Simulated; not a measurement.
# V2OsIn9, a composed functional: a self-consistent calculation at fixed positions

Program: an electronic-structure code (development build), plane waves with its own PAW datasets. The cell is a known structure type with other elements put in, at an estimated volume. It was generated, and needn't be a real material.

## Input

Lengths are in Å, energies in eV and positions fractional. Keys for the starting density, mixing and convergence are left out.

```yaml
crystal:
  lattice:
    - [4.30316, 7.45329, 0.0]
    - [-4.30316, 7.45329, 0.0]
    - [0.0, 0.0, 4.149788]
  atoms:
    - { symbol: V, position: [0.6667, 0.6666, 0.0] }
    - { symbol: V, position: [0.3334, 0.3333, 0.0] }
    - { symbol: Os, position: [0.0, 0.0, 0.0] }
    - { symbol: In, position: [0.41409, 0.79296, 0.5] }
    - { symbol: In, position: [0.20704, 0.20705, 0.5] }
    - { symbol: In, position: [0.79295, 0.41409, 0.5] }
    - { symbol: In, position: [0.58591, 0.20704, 0.5] }
    - { symbol: In, position: [0.79296, 0.79295, 0.5] }
    - { symbol: In, position: [0.20705, 0.58591, 0.5] }
    - { symbol: In, position: [0.0, 0.5, 0.0] }
    - { symbol: In, position: [0.5, 0.5, 0.0] }
    - { symbol: In, position: [0.5, 0.0, 0.0] }
kpoints:
  mp_grid: { grid: [3, 3, 4], shift: [0.0, 0.0, 0.0] }
magnetization:
  spin_polarized: false
scf:
  occupations: { method: fermi_dirac }
  lower_state_search: "off"
hamiltonian:
  pseudopotentials: { kind: paw }
  xc: { exchange: rpw86, correlation: lyp }
basis:
  ecutwfc: 420
```

## Result

- Free energy: -68088.2973 eV per cell, -5674.0248 eV per atom (its zero depends on the PAW datasets)
- Energy extrapolated to zero smearing: -68088.0445 eV per cell
- Valence electrons: 159
- k-points at the start of the run: 12
- Spin: not polarised

Electrons near each atom are the smooth valence density's integral over a sphere (radii in Å: V 1.40, Os 1.40, In 1.40). The spheres may overlap, only waves up to 11 Å⁻¹ are summed, and the values aren't ionic charges.

| Atom | Electrons |
|---|---|
| V 1 | 12.55 |
| V 2 | 12.55 |
| Os 3 | 14.20 |
| In 4 | 11.58 |
| In 5 | 11.58 |
| In 6 | 11.58 |
| In 7 | 11.58 |
| In 8 | 11.58 |
| In 9 | 11.58 |
| In 10 | 11.84 |
| In 11 | 11.85 |
| In 12 | 11.84 |

Long-wave Fourier components of the smooth valence density, as its integral over the cell times exp(-iG·r), in electrons:

| h k l | d, Å | Re | Im |
|---|---|---|---|
| 0 1 0 | 7.453 | -16.7 | 0.00 |
| 1 0 0 | 7.453 | -16.7 | 0.00 |
| 1 1 0 | 7.453 | -16.7 | 0.00 |
| 1 -1 0 | 4.303 | 14.3 | -0.01 |
| 1 2 0 | 4.303 | 14.3 | 0.01 |
| 2 1 0 | 4.303 | 14.3 | -0.01 |
| 0 0 1 | 4.150 | 3.94 | 0.00 |
| 0 2 0 | 3.727 | 5.84 | -0.01 |
| 2 0 0 | 3.727 | 5.84 | 0.01 |
| 2 2 0 | 3.727 | 5.83 | 0.00 |
| 0 1 1 | 3.626 | -1.96 | 0.00 |
| 0 1 -1 | 3.626 | -1.96 | 0.00 |
| 1 0 1 | 3.626 | -1.96 | 0.00 |
| 1 0 -1 | 3.626 | -1.96 | 0.00 |

This state isn't known to be the ground state.
